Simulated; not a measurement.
# Si4As8, r2SCAN: a self-consistent calculation at fixed positions

Program: an electronic-structure code (development build), plane waves with its own PAW datasets. The cell is strained, with displaced atoms. It was generated, and needn't be a real material.

## Input

Lengths are in Å, energies in eV and positions fractional. Keys for the starting density, mixing and convergence are left out.

```yaml
crystal:
  lattice:
    - [5.969254, 0.058313, -0.019053]
    - [0.058313, 5.974395, -0.023214]
    - [-0.019053, -0.023214, 5.988841]
  atoms:
    - { symbol: Si, position: [0.991977, 0.002231, 0.006203] }
    - { symbol: Si, position: [0.523244, 0.000371, 0.48106] }
    - { symbol: Si, position: [0.483356, 0.461435, 0.971367] }
    - { symbol: Si, position: [0.99329, 0.48789, 0.484468] }
    - { symbol: As, position: [0.409797, 0.389179, 0.348495] }
    - { symbol: As, position: [0.136906, 0.611759, 0.885406] }
    - { symbol: As, position: [0.904259, 0.119292, 0.606956] }
    - { symbol: As, position: [0.609254, 0.888952, 0.096529] }
    - { symbol: As, position: [0.620692, 0.633377, 0.645025] }
    - { symbol: As, position: [0.903815, 0.368485, 0.119498] }
    - { symbol: As, position: [0.106554, 0.904039, 0.372814] }
    - { symbol: As, position: [0.372677, 0.165786, 0.899602] }
kpoints:
  mp_grid: { grid: [3, 3, 3], shift: [0.0, 0.5, 0.5] }
magnetization:
  spin_polarized: false
scf:
  occupations: { method: fermi_dirac, width: 0.0371 }
  lower_state_search: "off"
hamiltonian:
  pseudopotentials: { kind: paw }
  xc: r2scan
basis:
  ecutwfc: 500
```

## Result

- Free energy: -41469.1653 eV per cell, -3455.7638 eV per atom (its zero depends on the PAW datasets)
- Energy extrapolated to zero smearing: -41469.1610 eV per cell
- Valence electrons: 136
- k-points at the start of the run: 14
- Spin: not polarised

Electrons near each atom are the smooth valence density's integral over a sphere (radii in Å: Si 1.40, As 1.40). The spheres may overlap, only waves up to 11 Å⁻¹ are summed, and the values aren't ionic charges.

| Atom | Electrons |
|---|---|
| Si 1 | 3.60 |
| Si 2 | 3.36 |
| Si 3 | 4.31 |
| Si 4 | 3.40 |
| As 5 | 14.17 |
| As 6 | 14.27 |
| As 7 | 14.43 |
| As 8 | 14.22 |
| As 9 | 14.22 |
| As 10 | 14.32 |
| As 11 | 14.35 |
| As 12 | 14.61 |

Long-wave Fourier components of the smooth valence density, as the integral over the cell of the density times exp(-iG·r), in electrons:

| h k l | d, Å | Re | Im |
|---|---|---|---|
| 0 0 1 | 5.989 | 5.86 | -1.85 |
| 0 1 0 | 5.973 | -0.58 | -5.26 |
| 1 0 0 | 5.968 | 0.58 | -2.01 |
| 1 1 0 | 4.264 | 1.67 | 0.63 |
| 0 1 -1 | 4.245 | 0.06 | 0.73 |
| 1 0 -1 | 4.241 | -3.22 | -3.63 |
| 1 0 1 | 4.214 | -5.57 | -5.31 |
| 0 1 1 | 4.213 | -7.68 | -5.49 |
| 1 -1 0 | 4.181 | 7.45 | 4.57 |
| 1 1 -1 | 3.490 | -32.2 | 7.89 |
| 1 1 1 | 3.457 | -29.6 | 2.70 |
| 1 -1 1 | 3.430 | -29.4 | 4.75 |
| 1 -1 -1 | 3.427 | -23.4 | -0.25 |
| 0 0 2 | 2.994 | 8.83 | 0.82 |

This state isn't known to be the ground state.
